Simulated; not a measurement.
# Sn3, PBE: a self-consistent calculation at fixed positions

Program: an electronic-structure code (development build), plane waves with its own PAW datasets. The cell is a crystal's, with a point defect. It was generated, and needn't be a real material.

## Input

Lengths are in Å, energies in eV and positions fractional. Keys for the starting density, mixing and convergence are left out.

```yaml
crystal:
  lattice:
    - [4.75123, -0.051264, -0.004859]
    - [-0.051264, 4.784991, 0.043326]
    - [-0.004859, 0.043326, 4.833713]
  atoms:
    - { symbol: Sn, position: [0.978268, 0.518003, 0.535107] }
    - { symbol: Sn, position: [0.483344, 0.975185, 0.463611] }
    - { symbol: Sn, position: [0.51919, 0.544375, 0.023934] }
kpoints:
  mp_grid: { grid: [4, 4, 4], shift: [0.5, 0.5, 0.0] }
magnetization:
  spin_polarized: false
scf:
  occupations: { method: fermi_dirac, width: 0.0273 }
  lower_state_search: "off"
hamiltonian:
  pseudopotentials: { kind: paw }
  xc: pbe
basis:
  ecutwfc: 420
```

## Result

- Free energy: -18071.8936 eV per cell, -6023.9645 eV per atom (its zero depends on the PAW datasets)
- Energy extrapolated to zero smearing: -18071.8877 eV per cell
- Valence electrons: 42
- k-points at the start of the run: 32
- Spin: not polarised

Electrons near each atom are the smooth valence density's integral over a sphere (radii in Å: Sn 1.40). The spheres may overlap, only waves up to 11 Å⁻¹ are summed, and the values aren't ionic charges.

| Atom | Electrons |
|---|---|
| Sn 1 | 12.05 |
| Sn 2 | 12.07 |
| Sn 3 | 12.08 |

Long-wave Fourier components of the smooth valence density, as its integral over the cell times exp(-iG·r), in electrons:

| h k l | d, Å | Re | Im |
|---|---|---|---|
| 0 0 1 | 4.833 | -10.5 | -1.72 |
| 0 1 0 | 4.784 | -10.5 | 5.92 |
| 1 0 0 | 4.750 | -10.9 | 1.65 |
| 0 1 1 | 3.431 | -7.99 | -2.59 |
| 1 -1 0 | 3.408 | -8.76 | -0.34 |
| 1 0 -1 | 3.391 | -8.40 | -4.50 |
| 1 0 1 | 3.385 | -9.02 | 6.06 |
| 0 1 -1 | 3.370 | -8.84 | 2.71 |
| 1 1 0 | 3.335 | -9.19 | -5.92 |
| 1 -1 -1 | 2.804 | 21.4 | 3.66 |
| 1 -1 1 | 2.767 | 22.5 | 1.61 |
| 1 1 1 | 2.760 | 20.4 | -1.86 |
| 1 1 -1 | 2.731 | 21.9 | 0.20 |
| 0 0 2 | 2.417 | 18.1 | -1.84 |

This state isn't known to be the ground state.
